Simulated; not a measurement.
# La2Se6Yb2, PBE: a self-consistent calculation at fixed positions

Program: an electronic-structure code (development build), plane waves with its own PAW datasets. The cell is strained, with displaced atoms. It was generated, and needn't be a real material.

## Input

Lengths are in Å, energies in eV and positions fractional. Keys for the starting density, mixing and convergence are left out.

```yaml
crystal:
  lattice:
    - [4.06187, 0.07185, 0.012183]
    - [1.915117, -6.75235, 0.020792]
    - [-0.029791, 0.022301, -9.661607]
  atoms:
    - { symbol: La, position: [0.74872, 0.514253, 0.755426] }
    - { symbol: La, position: [0.24037, 0.489722, 0.249557] }
    - { symbol: Se, position: [0.065977, 0.843769, 0.745474] }
    - { symbol: Se, position: [0.920872, 0.169868, 0.242534] }
    - { symbol: Yb, position: [0.001682, 0.002739, 0.002707] }
    - { symbol: Yb, position: [0.993791, 0.000699, 0.499955] }
    - { symbol: Se, position: [0.355383, 0.283682, 0.934088] }
    - { symbol: Se, position: [0.638361, 0.716741, 0.437138] }
    - { symbol: Se, position: [0.615926, 0.72371, 0.06014] }
    - { symbol: Se, position: [0.361563, 0.290321, 0.556613] }
kpoints:
  mp_grid: { grid: [5, 3, 2], shift: [0.0, 0.0, 0.0] }
magnetization:
  spin_polarized: false
scf:
  occupations: { method: fermi_dirac }
  lower_state_search: "off"
hamiltonian:
  pseudopotentials: { kind: paw }
  xc: pbe
basis:
  ecutwfc: 420
```

## Result

- Free energy: -72922.3324 eV per cell, -7292.2332 eV per atom (its zero depends on the PAW datasets)
- Energy extrapolated to zero smearing: -72922.1272 eV per cell
- Valence electrons: 166
- k-points at the start of the run: 16
- Spin: not polarised

Electrons near each atom are the smooth valence density's integral over a sphere (radii in Å: La 1.40, Se 1.40, Yb 1.40). The spheres may overlap, only waves up to 11 Å⁻¹ are summed, and the values aren't ionic charges.

| Atom | Electrons |
|---|---|
| La 1 | 8.15 |
| La 2 | 8.16 |
| Se 3 | 15.19 |
| Se 4 | 15.22 |
| Yb 5 | 22.11 |
| Yb 6 | 22.07 |
| Se 7 | 15.08 |
| Se 8 | 15.07 |
| Se 9 | 15.07 |
| Se 10 | 15.06 |

Long-wave Fourier components of the smooth valence density, as its integral over the cell times exp(-iG·r), in electrons:

| h k l | d, Å | Re | Im |
|---|---|---|---|
| 0 0 1 | 9.661 | 0.40 | -0.44 |
| 0 1 0 | 6.785 | 29.4 | -0.63 |
| 0 1 -1 | 5.565 | 5.56 | -1.06 |
| 0 1 1 | 5.540 | -3.62 | -0.52 |
| 0 0 2 | 4.831 | 38.1 | -0.82 |
| 0 1 -2 | 3.944 | 27.8 | 2.45 |
| 1 0 0 | 3.927 | 26.8 | -0.09 |
| 0 1 2 | 3.927 | 28.5 | -2.16 |
| 1 1 0 | 3.853 | 27.3 | -0.60 |
| 1 0 -1 | 3.644 | -14.5 | -1.86 |
| 1 0 1 | 3.632 | 13.5 | -1.04 |
| 1 1 -1 | 3.588 | 18.0 | -2.87 |
| 1 1 1 | 3.570 | -17.0 | -3.63 |
| 0 2 0 | 3.393 | -9.21 | 1.90 |

This state isn't known to be the ground state.
